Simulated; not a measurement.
# Te5Fe2B6, PBE: a self-consistent calculation at fixed positions

Program: an electronic-structure code (development build), plane waves with its own PAW datasets. The cell is a known structure type with other elements put in, at an estimated volume. It was generated, and needn't be a real material.

## Input

Lengths are in Å, energies in eV and positions fractional. Keys for the starting density, mixing and convergence are left out.

```yaml
crystal:
  lattice:
    - [2.76818, 4.794626, 0.0]
    - [-2.76818, 4.794626, 0.0]
    - [0.0, -3.196417, 8.197805]
  atoms:
    - { symbol: Te, position: [0.253, 0.253, 0.759] }
    - { symbol: Te, position: [0.747, 0.747, 0.241] }
    - { symbol: Fe, position: [0.109, 0.109, 0.327] }
    - { symbol: Fe, position: [0.891, 0.891, 0.673] }
    - { symbol: B, position: [0.864, 0.136, 0.5] }
    - { symbol: B, position: [0.5, 0.864, 0.5] }
    - { symbol: B, position: [0.136, 0.5, 0.5] }
    - { symbol: B, position: [0.136, 0.864, 0.5] }
    - { symbol: B, position: [0.5, 0.136, 0.5] }
    - { symbol: B, position: [0.864, 0.5, 0.5] }
    - { symbol: Te, position: [0.0, 0.0, 0.0] }
    - { symbol: Te, position: [0.416, 0.416, 0.248] }
    - { symbol: Te, position: [0.584, 0.584, 0.752] }
kpoints:
  mp_grid: { grid: [4, 4, 3], shift: [0.5, 0.5, 0.5] }
magnetization:
  spin_polarized: false
scf:
  occupations: { method: fermi_dirac }
  lower_state_search: "off"
hamiltonian:
  pseudopotentials: { kind: paw }
  xc: pbe
basis:
  ecutwfc: 420
```

## Result

- Free energy: -44785.6025 eV per cell, -3445.0463 eV per atom (its zero depends on the PAW datasets)
- Energy extrapolated to zero smearing: -44785.3881 eV per cell
- Valence electrons: 130
- k-points at the start of the run: 16
- Spin: not polarised

Electrons near each atom are the smooth valence density's integral over a sphere (radii in Å: Te 1.40, Fe 1.40, B 1.15). The spheres may overlap, only waves up to 11 Å⁻¹ are summed, and the values aren't ionic charges.

| Atom | Electrons |
|---|---|
| Te 1 | 13.95 |
| Te 2 | 13.95 |
| Fe 3 | 15.76 |
| Fe 4 | 15.76 |
| B 5 | 3.13 |
| B 6 | 3.13 |
| B 7 | 3.13 |
| B 8 | 3.13 |
| B 9 | 3.13 |
| B 10 | 3.13 |
| Te 11 | 14.01 |
| Te 12 | 13.89 |
| Te 13 | 13.89 |

Long-wave Fourier components of the smooth valence density, as its integral over the cell times exp(-iG·r), in electrons:

| h k l | d, Å | Re | Im |
|---|---|---|---|
| 0 0 1 | 8.198 | -13.6 | 0.00 |
| 0 1 0 | 4.706 | 13.2 | 0.00 |
| 1 0 0 | 4.706 | 13.2 | 0.00 |
| 1 1 -1 | 4.706 | 13.2 | 0.00 |
| 0 1 -1 | 4.467 | 3.97 | 0.00 |
| 1 0 -1 | 4.467 | 3.97 | 0.00 |
| 1 1 0 | 4.467 | 3.97 | 0.00 |
| 0 0 2 | 4.099 | -37.5 | 0.00 |
| 0 1 1 | 3.781 | -2.90 | 0.00 |
| 1 0 1 | 3.781 | -2.90 | 0.00 |
| 1 1 -2 | 3.781 | -2.90 | 0.00 |
| 0 1 -2 | 3.433 | 4.14 | 0.00 |
| 1 0 -2 | 3.433 | 4.14 | 0.00 |
| 1 1 1 | 3.433 | 4.12 | 0.00 |

This state isn't known to be the ground state.
